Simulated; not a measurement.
# P4Te2, r2SCAN: a self-consistent calculation at fixed positions

Program: an electronic-structure code (development build), plane waves with its own PAW datasets. The cell is a known structure type with other elements put in, then strained and with its atoms displaced. It was generated, and needn't be a real material.

## Input

Lengths are in Å, energies in eV and positions fractional. Keys for the starting density, mixing and convergence are left out.

```yaml
crystal:
  lattice:
    - [4.116931, 0.021304, 0.01276]
    - [2.01637, -8.117978, 0.117022]
    - [-0.012663, 0.05557, -4.080158]
  atoms:
    - { symbol: P, position: [0.713898, 0.487938, 0.76147] }
    - { symbol: P, position: [0.24711, 0.502315, 0.28203] }
    - { symbol: Te, position: [0.123203, 0.75614, 0.694888] }
    - { symbol: Te, position: [0.911992, 0.203642, 0.230921] }
    - { symbol: P, position: [0.44884, 0.125978, 0.753064] }
    - { symbol: P, position: [0.478297, 0.87536, 0.219105] }
kpoints:
  mp_grid: { grid: [5, 3, 5], shift: [0.0, 0.0, 0.5] }
magnetization:
  spin_polarized: false
scf:
  occupations: { method: cold, width: 0.0344 }
  lower_state_search: "off"
hamiltonian:
  pseudopotentials: { kind: paw }
  xc: r2scan
basis:
  ecutwfc: 500
```

## Result

- Free energy: -17021.0550 eV per cell, -2836.8425 eV per atom (its zero depends on the PAW datasets)
- Energy extrapolated to zero smearing: -17021.0550 eV per cell
- Valence electrons: 52
- k-points at the start of the run: 38
- Spin: not polarised

Electrons near each atom are the smooth valence density's integral over a sphere (radii in Å: P 1.39, Te 1.40). The spheres may overlap, only waves up to 11 Å⁻¹ are summed, and the values aren't ionic charges.

| Atom | Electrons |
|---|---|
| P 1 | 4.04 |
| P 2 | 4.12 |
| Te 3 | 13.95 |
| Te 4 | 13.89 |
| P 5 | 4.05 |
| P 6 | 4.06 |

Long-wave Fourier components of the smooth valence density, as its integral over the cell times exp(-iG·r), in electrons:

| h k l | d, Å | Re | Im |
|---|---|---|---|
| 0 1 0 | 8.126 | 2.24 | 0.31 |
| 0 0 1 | 4.079 | -2.32 | -0.53 |
| 0 2 0 | 4.063 | -15.6 | -5.10 |
| 1 0 0 | 4.001 | 12.0 | -3.28 |
| 1 1 0 | 3.981 | 13.5 | -0.54 |
| 0 1 -1 | 3.686 | 17.8 | -1.93 |
| 0 1 1 | 3.606 | -15.8 | -7.25 |
| 1 -1 0 | 3.294 | -11.6 | 1.69 |
| 1 2 0 | 3.261 | -11.9 | -1.78 |
| 0 2 -1 | 2.919 | 4.73 | 0.47 |
| 1 1 -1 | 2.867 | 9.08 | -2.91 |
| 1 0 1 | 2.857 | 6.23 | 1.13 |
| 1 0 -1 | 2.856 | -9.48 | 4.97 |
| 0 2 1 | 2.840 | -0.91 | -1.57 |

This state isn't known to be the ground state.
